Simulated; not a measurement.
# O4Mo2, PBE with spin-orbit coupling: a self-consistent calculation at fixed positions

Program: an electronic-structure code (development build), plane waves with its own PAW datasets. The cell matches entry 1533435 of the Crystallography Open Database, at 1.018 times its volume per atom.

## Input

Lengths are in Å, energies in eV and positions fractional. Keys for the starting density, mixing and convergence are left out.

```yaml
crystal:
  lattice:
    - [4.875392, 0.0, 0.0]
    - [0.0, 4.875392, 0.0]
    - [0.0, 0.0, 2.829906]
  atoms:
    - { symbol: O, position: [0.3018, 0.3018, 0.0] }
    - { symbol: O, position: [0.1982, 0.8018, 0.5] }
    - { symbol: O, position: [0.6982, 0.6982, 0.0] }
    - { symbol: O, position: [0.8018, 0.1982, 0.5] }
    - { symbol: Mo, position: [0.0, 0.0, 0.0], spin: 2, spin_axis: [0.0, 0.0, 1.0] }
    - { symbol: Mo, position: [0.5, 0.5, 0.5], spin: -2, spin_axis: [0.0, 0.0, 1.0] }
kpoints:
  mp_grid: { grid: [4, 4, 6], shift: [0.5, 0.5, 0.0] }
magnetization:
  noncollinear: true
  spin_orbit: true
scf:
  occupations: { method: gaussian, width: 0.17 }
hamiltonian:
  pseudopotentials: { kind: paw_fr }
  xc: pbe
basis:
  ecutwfc: 420
```

## Result

- Free energy: -12184.8254 eV per cell, -2030.8042 eV per atom (its zero depends on the PAW datasets)
- Energy extrapolated to zero smearing: -12184.8016 eV per cell
- Valence electrons: 52
- k-points at the start of the run: 12
- Spin: spinor wavefunctions
- Total spin moment of the cell: about (0.0, 0.0, 0.0) μB

Electrons near each atom are the smooth valence density's integral over a sphere (radii in Å: O 0.95, Mo 1.40). The spheres may overlap, only waves up to 11 Å⁻¹ are summed, and the values aren't ionic charges. The spin moments are the program's own, under a smooth weight round each atom that overlaps its neighbours', so an atom can show some of a neighbour's spin and they needn't add up to the total.

| Atom | Electrons | Spin moment (x, y, z), μB |
|---|---|---|
| O 1 | 5.79 | 0.00, 0.00, -0.01 |
| O 2 | 5.79 | 0.00, 0.00, 0.01 |
| O 3 | 5.79 | 0.00, 0.00, -0.01 |
| O 4 | 5.79 | 0.00, 0.00, 0.01 |
| Mo 5 | 13.33 | 0.00, 0.00, 0.15 |
| Mo 6 | 13.33 | 0.00, 0.00, -0.15 |

Long-wave Fourier components of the smooth valence density, as its integral over the cell times exp(-iG·r), in electrons:

| h k l | d, Å | Re | Im |
|---|---|---|---|
| 1 1 0 | 3.447 | 19.1 | 0.00 |
| 1 -1 0 | 3.447 | 19.1 | 0.00 |
| 0 1 1 | 2.447 | 7.14 | 0.00 |
| 0 1 -1 | 2.447 | 7.14 | 0.00 |
| 1 0 1 | 2.447 | 7.14 | 0.00 |
| 1 0 -1 | 2.447 | 7.14 | 0.00 |
| 0 2 0 | 2.438 | -0.04 | 0.00 |
| 2 0 0 | 2.438 | -0.04 | 0.00 |
| 1 1 1 | 2.187 | -12.1 | 0.00 |
| 1 1 -1 | 2.187 | -12.1 | 0.00 |
| 1 -1 1 | 2.187 | 12.1 | 0.00 |
| 1 -1 -1 | 2.187 | 12.1 | 0.00 |
| 1 2 0 | 2.180 | 7.87 | 0.00 |
| 1 -2 0 | 2.180 | -7.87 | 0.00 |

This state isn't known to be the ground state.
